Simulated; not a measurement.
# MgLa, PBE: a self-consistent calculation at fixed positions

Program: an electronic-structure code (development build), plane waves with its own PAW datasets. The cell is a known structure type with other elements put in, then strained and with its atoms displaced. It was generated, and needn't be a real material.

## Input

Lengths are in Å, energies in eV and positions fractional. Keys for the starting density, mixing and convergence are left out.

```yaml
crystal:
  lattice:
    - [4.017997, 0.001491, -0.001416]
    - [0.001491, 4.018164, 0.000778]
    - [-0.001416, 0.000778, 4.017059]
  atoms:
    - { symbol: Mg, position: [0.496552, 0.581513, 0.586378] }
    - { symbol: La, position: [0.073082, 0.96461, 0.029831] }
kpoints:
  mp_grid: { grid: [5, 5, 5], shift: [0.0, 0.0, 0.0] }
magnetization:
  spin_polarized: false
scf:
  occupations: { method: fermi_dirac }
  lower_state_search: "off"
hamiltonian:
  pseudopotentials: { kind: paw }
  xc: pbe
basis:
  ecutwfc: 420
```

## Result

- Free energy: -8173.6271 eV per cell, -4086.8136 eV per atom (its zero depends on the PAW datasets)
- Energy extrapolated to zero smearing: -8173.5848 eV per cell
- Valence electrons: 21
- k-points at the start of the run: 63
- Spin: not polarised

Electrons near each atom are the smooth valence density's integral over a sphere (radii in Å: Mg 1.40, La 1.40). The spheres may overlap, only waves up to 11 Å⁻¹ are summed, and the values aren't ionic charges.

| Atom | Electrons |
|---|---|
| Mg 1 | 8.94 |
| La 2 | 8.22 |

Long-wave Fourier components of the smooth valence density, as its integral over the cell times exp(-iG·r), in electrons:

| h k l | d, Å | Re | Im |
|---|---|---|---|
| 0 1 0 | 4.018 | -1.19 | 5.27 |
| 1 0 0 | 4.018 | -2.70 | -2.82 |
| 0 0 1 | 4.017 | -1.03 | 3.05 |
| 1 1 0 | 2.842 | 9.57 | -4.09 |
| 1 0 -1 | 2.842 | 9.22 | 2.74 |
| 0 1 1 | 2.841 | 6.94 | -5.87 |
| 0 1 -1 | 2.840 | 10.2 | 1.63 |
| 1 -1 0 | 2.840 | 8.68 | 1.28 |
| 1 0 1 | 2.840 | 8.81 | -5.57 |
| 1 1 -1 | 2.321 | -3.85 | -0.44 |
| 1 1 1 | 2.320 | -1.03 | 4.35 |
| 1 -1 -1 | 2.320 | -0.81 | -6.56 |
| 1 -1 1 | 2.318 | -4.67 | -1.75 |
| 0 2 0 | 2.009 | 4.34 | -4.29 |

This state isn't known to be the ground state.
